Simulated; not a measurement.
# HoTe, PBE: a self-consistent calculation at fixed positions

Program: an electronic-structure code (development build), plane waves with its own PAW datasets. The cell matches entry 1539383 of the Crystallography Open Database, at 0.978 times its volume per atom.

## Input

Lengths are in Å, energies in eV and positions fractional. Keys for the starting density, mixing and convergence are left out.

```yaml
crystal:
  lattice:
    - [0.0, 3.022694, 3.022694]
    - [3.022694, 0.0, 3.022694]
    - [3.022694, 3.022694, 0.0]
  atoms:
    - { symbol: Ho, position: [0.0, 0.0, 0.0] }
    - { symbol: Te, position: [0.5, 0.5, 0.5] }
kpoints:
  mp_grid: { grid: [5, 5, 5], shift: [0.0, 0.0, 0.0] }
magnetization:
  spin_polarized: false
scf:
  occupations: { method: fermi_dirac }
  lower_state_search: "off"
hamiltonian:
  pseudopotentials: { kind: paw }
  xc: pbe
basis:
  ecutwfc: 420
```

## Result

- Free energy: -18300.0561 eV per cell, -9150.0280 eV per atom (its zero depends on the PAW datasets)
- Energy extrapolated to zero smearing: -18299.7170 eV per cell
- Valence electrons: 37
- k-points at the start of the run: 10
- Spin: not polarised

Electrons near each atom are the smooth valence density's integral over a sphere (radii in Å: Ho 1.40, Te 1.40). The spheres may overlap, only waves up to 11 Å⁻¹ are summed, and the values aren't ionic charges.

| Atom | Electrons |
|---|---|
| Ho 1 | 19.03 |
| Te 2 | 14.35 |

Long-wave Fourier components of the smooth valence density, as its integral over the cell times exp(-iG·r), in electrons:

| h k l | d, Å | Re | Im |
|---|---|---|---|
| 0 0 1 | 3.490 | 4.27 | 0.00 |
| 0 1 0 | 3.490 | 4.27 | 0.00 |
| 1 0 0 | 3.490 | 4.27 | 0.00 |
| 1 1 1 | 3.490 | 4.27 | 0.00 |
| 0 1 1 | 3.023 | 23.2 | 0.00 |
| 1 0 1 | 3.023 | 23.2 | 0.00 |
| 1 1 0 | 3.023 | 23.2 | 0.00 |
| 0 1 -1 | 2.137 | 16.7 | 0.00 |
| 1 0 -1 | 2.137 | 16.7 | 0.00 |
| 1 1 2 | 2.137 | 16.7 | 0.00 |
| 1 2 1 | 2.137 | 16.7 | 0.00 |
| 1 -1 0 | 2.137 | 16.7 | 0.00 |
| 2 1 1 | 2.137 | 16.7 | 0.00 |
| 0 1 2 | 1.823 | 3.20 | 0.00 |

This state isn't known to be the ground state.
